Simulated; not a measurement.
# Ti3Tl3Ce3, r2SCAN: a self-consistent calculation at fixed positions

Program: an electronic-structure code (development build), plane waves with its own PAW datasets. The cell is a known structure type with other elements put in, at an estimated volume. It was generated, and needn't be a real material.

## Input

Lengths are in Å, energies in eV and positions fractional. Keys for the starting density, mixing and convergence are left out.

```yaml
crystal:
  lattice:
    - [3.847127, 6.663416, 0.0]
    - [-3.847127, 6.663416, 0.0]
    - [0.0, 0.0, 4.708891]
  atoms:
    - { symbol: Ti, position: [0.7561, 0.2439, 0.5] }
    - { symbol: Ti, position: [0.2439, 0.0, 0.5] }
    - { symbol: Ti, position: [0.0, 0.7561, 0.5] }
    - { symbol: Tl, position: [0.0, 0.0, 0.0] }
    - { symbol: Tl, position: [0.6667, 0.6666, 0.5] }
    - { symbol: Tl, position: [0.3333, 0.3334, 0.5] }
    - { symbol: Ce, position: [0.42431, 0.57569, 0.0] }
    - { symbol: Ce, position: [0.57569, 0.0, 0.0] }
    - { symbol: Ce, position: [0.0, 0.42431, 0.0] }
kpoints:
  mp_grid: { grid: [3, 3, 4], shift: [0.0, 0.0, 0.0] }
magnetization:
  spin_polarized: false
scf:
  occupations: { method: fermi_dirac }
  lower_state_search: standard
hamiltonian:
  pseudopotentials: { kind: paw }
  xc: r2scan
basis:
  ecutwfc: 500
```

## Result

- Free energy: -61657.4295 eV per cell, -6850.8255 eV per atom (its zero depends on the PAW datasets)
- Energy extrapolated to zero smearing: -61656.9368 eV per cell
- Valence electrons: 111
- k-points at the start of the run: 12
- Spin: not polarised

Electrons near each atom are the smooth valence density's integral over a sphere (radii in Å: Ti 1.40, Tl 1.40, Ce 1.40). The spheres may overlap, only waves up to 11 Å⁻¹ are summed, and the values aren't ionic charges.

| Atom | Electrons |
|---|---|
| Ti 1 | 10.53 |
| Ti 2 | 10.53 |
| Ti 3 | 10.53 |
| Tl 4 | 11.50 |
| Tl 5 | 11.56 |
| Tl 6 | 11.56 |
| Ce 7 | 9.25 |
| Ce 8 | 9.25 |
| Ce 9 | 9.25 |

Long-wave Fourier components of the smooth valence density, as its integral over the cell times exp(-iG·r), in electrons:

| h k l | d, Å | Re | Im |
|---|---|---|---|
| 0 1 0 | 6.663 | 3.95 | 0.00 |
| 1 1 0 | 6.663 | 3.97 | 0.00 |
| 1 0 0 | 6.663 | 3.97 | 0.00 |
| 0 0 1 | 4.709 | -15.1 | 0.00 |
| 1 -1 0 | 3.847 | 10.6 | -5.31 |
| 1 2 0 | 3.847 | 10.6 | -5.31 |
| 2 1 0 | 3.847 | 10.6 | 5.31 |
| 0 1 1 | 3.846 | 3.24 | 0.00 |
| 0 1 -1 | 3.846 | 3.24 | 0.00 |
| 1 0 1 | 3.846 | 3.23 | 0.00 |
| 1 0 -1 | 3.846 | 3.23 | 0.00 |
| 1 1 1 | 3.846 | 3.23 | 0.00 |
| 1 1 -1 | 3.846 | 3.23 | 0.00 |
| 0 2 0 | 3.332 | 3.69 | 0.00 |

This state isn't known to be the ground state.
